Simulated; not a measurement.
# Nd2Rh4, r2SCAN: a self-consistent calculation at fixed positions

Program: an electronic-structure code (development build), plane waves with its own PAW datasets. The cell is strained, with displaced atoms. It was generated, and needn't be a real material.

## Input

Lengths are in Å, energies in eV and positions fractional. Keys for the starting density, mixing and convergence are left out.

```yaml
crystal:
  lattice:
    - [-0.054259, 3.803431, 3.956208]
    - [3.823584, -0.024658, 3.926607]
    - [3.79838, 3.748625, 0.000547]
  atoms:
    - { symbol: Nd, position: [0.967675, 0.009011, 0.994903] }
    - { symbol: Nd, position: [0.221242, 0.23399, 0.306135] }
    - { symbol: Rh, position: [0.598091, 0.652095, 0.633538] }
    - { symbol: Rh, position: [0.096721, 0.651754, 0.6022] }
    - { symbol: Rh, position: [0.617014, 0.627372, 0.102562] }
    - { symbol: Rh, position: [0.642951, 0.111913, 0.631689] }
kpoints:
  mp_grid: { grid: [4, 4, 4], shift: [0.0, 0.5, 0.0] }
magnetization:
  spin_polarized: false
scf:
  occupations: { method: fermi_dirac, width: 0.0277 }
  lower_state_search: standard
hamiltonian:
  pseudopotentials: { kind: paw }
  xc: r2scan
basis:
  ecutwfc: 500
```

## Result

- Free energy: -40349.4095 eV per cell, -6724.9016 eV per atom (its zero depends on the PAW datasets)
- Energy extrapolated to zero smearing: -40349.3800 eV per cell
- Valence electrons: 96
- k-points at the start of the run: 32
- Spin: not polarised

Electrons near each atom are the smooth valence density's integral over a sphere (radii in Å: Nd 1.40, Rh 1.40). The spheres may overlap, only waves up to 11 Å⁻¹ are summed, and the values aren't ionic charges.

| Atom | Electrons |
|---|---|
| Nd 1 | 11.61 |
| Nd 2 | 11.60 |
| Rh 3 | 16.35 |
| Rh 4 | 16.33 |
| Rh 5 | 16.31 |
| Rh 6 | 16.36 |

Long-wave Fourier components of the smooth valence density, as the integral over the cell of the density times exp(-iG·r), in electrons:

| h k l | d, Å | Re | Im |
|---|---|---|---|
| 1 0 0 | 4.505 | -7.52 | 12.6 |
| 0 1 0 | 4.459 | -4.42 | 13.3 |
| 1 1 1 | 4.419 | -6.01 | -10.8 |
| 0 0 1 | 4.418 | -12.2 | 11.6 |
| 1 1 0 | 3.941 | 0.98 | -1.16 |
| 0 1 1 | 3.837 | -4.97 | 2.15 |
| 1 0 1 | 3.788 | -6.97 | 2.80 |
| 1 0 -1 | 2.760 | 10.3 | 6.02 |
| 2 1 1 | 2.741 | 11.1 | -1.19 |
| 1 2 1 | 2.739 | 11.5 | 4.46 |
| 1 -1 0 | 2.724 | 11.3 | 4.41 |
| 0 1 -1 | 2.720 | 10.3 | -1.86 |
| 1 1 2 | 2.668 | 10.3 | -1.40 |
| 2 1 0 | 2.377 | 10.6 | 20.9 |

This state isn't known to be the ground state. Spin polarisation was switched off, and a magnetic state may lie much lower.
